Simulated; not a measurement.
# O4SmPbBi2, PBE: a self-consistent calculation at fixed positions

Program: an electronic-structure code (development build), plane waves with its own PAW datasets. The cell is a known structure type with other elements put in, then strained and with its atoms displaced. It was generated, and needn't be a real material.

## Input

Lengths are in Å, energies in eV and positions fractional. Keys for the starting density, mixing and convergence are left out.

```yaml
crystal:
  lattice:
    - [3.935923, 0.024519, -0.044472]
    - [0.024519, 3.958935, 0.083996]
    - [-0.102394, 0.193395, 8.893218]
  atoms:
    - { symbol: O, position: [0.484025, 0.0181, 0.850345] }
    - { symbol: O, position: [0.00949, 0.47828, 0.827041] }
    - { symbol: O, position: [0.461729, 0.001994, 0.151725] }
    - { symbol: O, position: [0.98102, 0.474219, 0.146897] }
    - { symbol: Sm, position: [0.923409, 0.98426, 0.998142] }
    - { symbol: Pb, position: [0.0208, 0.988733, 0.503334] }
    - { symbol: Bi, position: [0.490381, 0.54118, 0.729379] }
    - { symbol: Bi, position: [0.487341, 0.519132, 0.301403] }
kpoints:
  mp_grid: { grid: [5, 5, 2], shift: [0.5, 0.0, 0.5] }
magnetization:
  spin_polarized: false
scf:
  occupations: { method: fermi_dirac }
  lower_state_search: "off"
hamiltonian:
  pseudopotentials: { kind: paw }
  xc: pbe
basis:
  ecutwfc: 420
```

## Result

- Free energy: -47210.2737 eV per cell, -5901.2842 eV per atom (its zero depends on the PAW datasets)
- Energy extrapolated to zero smearing: -47209.8909 eV per cell
- Valence electrons: 84
- k-points at the start of the run: 25
- Spin: not polarised

Electrons near each atom are the smooth valence density's integral over a sphere (radii in Å: O 0.95, Sm 1.40, Pb 1.40, Bi 1.40). The spheres may overlap, only waves up to 11 Å⁻¹ are summed, and the values aren't ionic charges.

| Atom | Electrons |
|---|---|
| O 1 | 5.70 |
| O 2 | 5.69 |
| O 3 | 5.60 |
| O 4 | 5.59 |
| Sm 5 | 13.79 |
| Pb 6 | 12.03 |
| Bi 7 | 12.90 |
| Bi 8 | 12.67 |

Long-wave Fourier components of the smooth valence density, as its integral over the cell times exp(-iG·r), in electrons:

| h k l | d, Å | Re | Im |
|---|---|---|---|
| 0 0 1 | 8.885 | 8.74 | 1.45 |
| 0 0 2 | 4.443 | -4.94 | 2.78 |
| 0 1 0 | 3.956 | 0.81 | 3.28 |
| 1 0 0 | 3.935 | -0.71 | 0.94 |
| 0 1 1 | 3.673 | 5.10 | -1.85 |
| 1 0 -1 | 3.629 | 4.10 | 5.14 |
| 1 0 1 | 3.567 | 4.04 | 5.62 |
| 0 1 -1 | 3.557 | 6.92 | -1.10 |
| 0 1 2 | 3.020 | 30.9 | -2.80 |
| 1 0 -2 | 2.980 | 27.4 | 7.93 |
| 0 0 3 | 2.962 | -6.61 | -4.07 |
| 1 0 2 | 2.912 | 27.3 | 0.90 |
| 0 1 -2 | 2.893 | 29.1 | 1.62 |
| 1 1 0 | 2.808 | 11.1 | -0.17 |

This state isn't known to be the ground state.
